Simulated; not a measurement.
# Au2Na2Sb2, PBE: a self-consistent calculation at fixed positions

Program: an electronic-structure code (development build), plane waves with its own PAW datasets. The cell is a known structure type with other elements put in, then strained and with its atoms displaced. It was generated, and needn't be a real material.

## Input

Lengths are in Å, energies in eV and positions fractional. Keys for the starting density, mixing and convergence are left out.

```yaml
crystal:
  lattice:
    - [4.752854, 0.04628, 0.020535]
    - [0.04628, 4.692194, -0.029874]
    - [0.033718, -0.049052, 7.78467]
  atoms:
    - { symbol: Au, position: [0.034804, 0.977262, 0.989706] }
    - { symbol: Au, position: [0.52913, 0.485715, 0.021724] }
    - { symbol: Na, position: [0.471609, 0.97561, 0.624667] }
    - { symbol: Na, position: [0.996373, 0.478527, 0.36776] }
    - { symbol: Sb, position: [0.473208, 0.996816, 0.247614] }
    - { symbol: Sb, position: [0.963633, 0.450634, 0.775227] }
kpoints:
  mp_grid: { grid: [4, 4, 3], shift: [0.5, 0.5, 0.5] }
magnetization:
  spin_polarized: false
scf:
  occupations: { method: fermi_dirac, width: 0.0796 }
  lower_state_search: "off"
hamiltonian:
  pseudopotentials: { kind: paw }
  xc: pbe
basis:
  ecutwfc: 420
```

## Result

- Free energy: -42241.3498 eV per cell, -7040.2250 eV per atom (its zero depends on the PAW datasets)
- Energy extrapolated to zero smearing: -42241.3196 eV per cell
- Valence electrons: 86
- k-points at the start of the run: 24
- Spin: not polarised

Electrons near each atom are the smooth valence density's integral over a sphere (radii in Å: Au 1.40, Na 1.40, Sb 1.40). The spheres may overlap, only waves up to 11 Å⁻¹ are summed, and the values aren't ionic charges.

| Atom | Electrons |
|---|---|
| Au 1 | 17.68 |
| Au 2 | 17.68 |
| Na 3 | 8.22 |
| Na 4 | 8.20 |
| Sb 5 | 12.99 |
| Sb 6 | 12.99 |

Long-wave Fourier components of the smooth valence density, as its integral over the cell times exp(-iG·r), in electrons:

| h k l | d, Å | Re | Im |
|---|---|---|---|
| 0 0 1 | 7.784 | 25.8 | -1.72 |
| 1 0 0 | 4.752 | -0.14 | -1.04 |
| 0 1 0 | 4.691 | 0.46 | -2.41 |
| 1 0 1 | 4.072 | -0.96 | 14.2 |
| 0 1 -1 | 4.041 | -3.36 | 7.89 |
| 1 0 -1 | 4.040 | 4.31 | -12.8 |
| 0 1 1 | 3.995 | -0.04 | -7.53 |
| 0 0 2 | 3.892 | 6.17 | 1.02 |
| 1 1 0 | 3.372 | -5.62 | -12.3 |
| 1 -1 0 | 3.306 | -8.62 | -7.96 |
| 1 1 -1 | 3.097 | 27.9 | -1.31 |
| 1 1 1 | 3.091 | 35.0 | 0.28 |
| 1 -1 1 | 3.060 | 28.6 | -8.29 |
| 1 -1 -1 | 3.026 | 31.5 | -7.01 |

This state isn't known to be the ground state.
